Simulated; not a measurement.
# GeAu, PBE: a self-consistent calculation at fixed positions

Program: an electronic-structure code (development build), plane waves with its own PAW datasets. The system is an isolated atom, molecule or cluster in a periodic box.

## Input

Lengths are in Å, energies in eV and positions fractional. Keys for the starting density, mixing and convergence are left out.

```yaml
crystal:
  lattice:
    - [12.883869, 0.0, 0.0]
    - [0.0, 10.50131, 0.0]
    - [0.0, 0.0, 11.567935]
  atoms:
    - { symbol: Ge, position: [0.114459, 0.204219, 0.111285] }
    - { symbol: Au, position: [0.946269, 0.269056, 0.196533] }
kpoints:
  mp_grid: { grid: [1, 1, 1], shift: [0.0, 0.0, 0.0] }
magnetization:
  spin_polarized: false
scf:
  occupations: { method: gaussian, width: 0.0651 }
  lower_state_search: "off"
hamiltonian:
  pseudopotentials: { kind: paw }
  xc: pbe
basis:
  ecutwfc: 420
```

## Result

- Free energy: -17440.3938 eV per cell, -8720.1969 eV per atom (its zero depends on the PAW datasets)
- Energy extrapolated to zero smearing: -17440.3646 eV per cell
- Valence electrons: 33
- k-points at the start of the run: 1
- Spin: not polarised

Electrons near each atom are the smooth valence density's integral over a sphere (radii in Å: Ge 1.40, Au 1.40). The spheres may overlap, only waves up to 11 Å⁻¹ are summed, and the values aren't ionic charges.

| Atom | Electrons |
|---|---|
| Ge 1 | 12.45 |
| Au 2 | 17.71 |

Long-wave Fourier components of the smooth valence density, as its integral over the cell times exp(-iG·r), in electrons:

| h k l | d, Å | Re | Im |
|---|---|---|---|
| 1 0 0 | 12.884 | 27.7 | -2.78 |
| 0 0 1 | 11.568 | 16.4 | -26.0 |
| 0 1 0 | 10.501 | 1.62 | -30.9 |
| 1 0 1 | 8.607 | 13.1 | -26.9 |
| 1 0 -1 | 8.607 | 13.1 | 17.7 |
| 1 1 0 | 8.140 | -1.63 | -29.1 |
| 1 -1 0 | 8.140 | 3.18 | 22.9 |
| 0 1 1 | 7.775 | -22.4 | -15.7 |
| 0 1 -1 | 7.775 | 26.6 | -14.9 |
| 1 1 1 | 6.657 | -26.0 | -14.4 |
| 1 1 -1 | 6.657 | 20.3 | -14.2 |
| 1 -1 1 | 6.657 | 24.5 | 10.5 |
| 1 -1 -1 | 6.657 | -13.3 | 10.0 |
| 2 0 0 | 6.442 | 15.1 | -1.80 |

This state isn't known to be the ground state.
